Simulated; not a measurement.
# PrRh3B2, r2SCAN: a self-consistent calculation at fixed positions

Program: an electronic-structure code (development build), plane waves with its own PAW datasets. The cell is a known structure type with other elements put in, then strained and with its atoms displaced. It was generated, and needn't be a real material.

## Input

Lengths are in Å, energies in eV and positions fractional. Keys for the starting density, mixing and convergence are left out.

```yaml
crystal:
  lattice:
    - [5.535881, 0.051565, 0.027026]
    - [-2.723284, 4.641938, -0.032994]
    - [0.015485, -0.012888, 3.157561]
  atoms:
    - { symbol: Pr, position: [0.950802, 0.975509, 0.950991] }
    - { symbol: Rh, position: [0.510396, 0.029246, 0.505068] }
    - { symbol: Rh, position: [0.479079, 0.440757, 0.516746] }
    - { symbol: Rh, position: [0.011838, 0.492801, 0.500064] }
    - { symbol: B, position: [0.330973, 0.67279, 0.016529] }
    - { symbol: B, position: [0.645785, 0.366955, 0.018045] }
kpoints:
  mp_grid: { grid: [4, 4, 6], shift: [0.5, 0.0, 0.0] }
magnetization:
  spin_polarized: false
scf:
  occupations: { method: fermi_dirac }
  lower_state_search: standard
hamiltonian:
  pseudopotentials: { kind: paw }
  xc: r2scan
basis:
  ecutwfc: 500
```

## Result

- Free energy: -26509.2674 eV per cell, -4418.2112 eV per atom (its zero depends on the PAW datasets)
- Energy extrapolated to zero smearing: -26509.1209 eV per cell
- Valence electrons: 70
- k-points at the start of the run: 48
- Spin: not polarised

Electrons near each atom are the smooth valence density's integral over a sphere (radii in Å: Pr 1.40, Rh 1.40, B 1.15). The spheres may overlap, only waves up to 11 Å⁻¹ are summed, and the values aren't ionic charges.

| Atom | Electrons |
|---|---|
| Pr 1 | 10.52 |
| Rh 2 | 16.72 |
| Rh 3 | 16.97 |
| Rh 4 | 16.54 |
| B 5 | 2.79 |
| B 6 | 3.28 |

Long-wave Fourier components of the smooth valence density, as the integral over the cell of the density times exp(-iG·r), in electrons:

| h k l | d, Å | Re | Im |
|---|---|---|---|
| 1 0 0 | 4.801 | -7.75 | 0.61 |
| 1 -1 0 | 4.722 | -6.97 | -2.25 |
| 0 1 0 | 4.667 | -6.87 | -6.58 |
| 0 0 1 | 3.157 | -24.8 | 3.03 |
| 2 -1 0 | 2.768 | -3.30 | 6.47 |
| 1 1 0 | 2.734 | -4.32 | 9.48 |
| 1 -2 0 | 2.691 | -1.05 | 1.90 |
| 1 0 1 | 2.643 | 12.0 | 2.73 |
| 1 -1 1 | 2.640 | 13.2 | 4.86 |
| 1 0 -1 | 2.633 | 12.6 | 2.40 |
| 0 1 -1 | 2.625 | 11.7 | 5.51 |
| 1 -1 -1 | 2.609 | 13.0 | 0.60 |
| 0 1 1 | 2.605 | 12.0 | 7.14 |
| 2 0 0 | 2.400 | 27.6 | 1.72 |

This state isn't known to be the ground state. Spin polarisation was switched off, and a magnetic state may lie much lower.
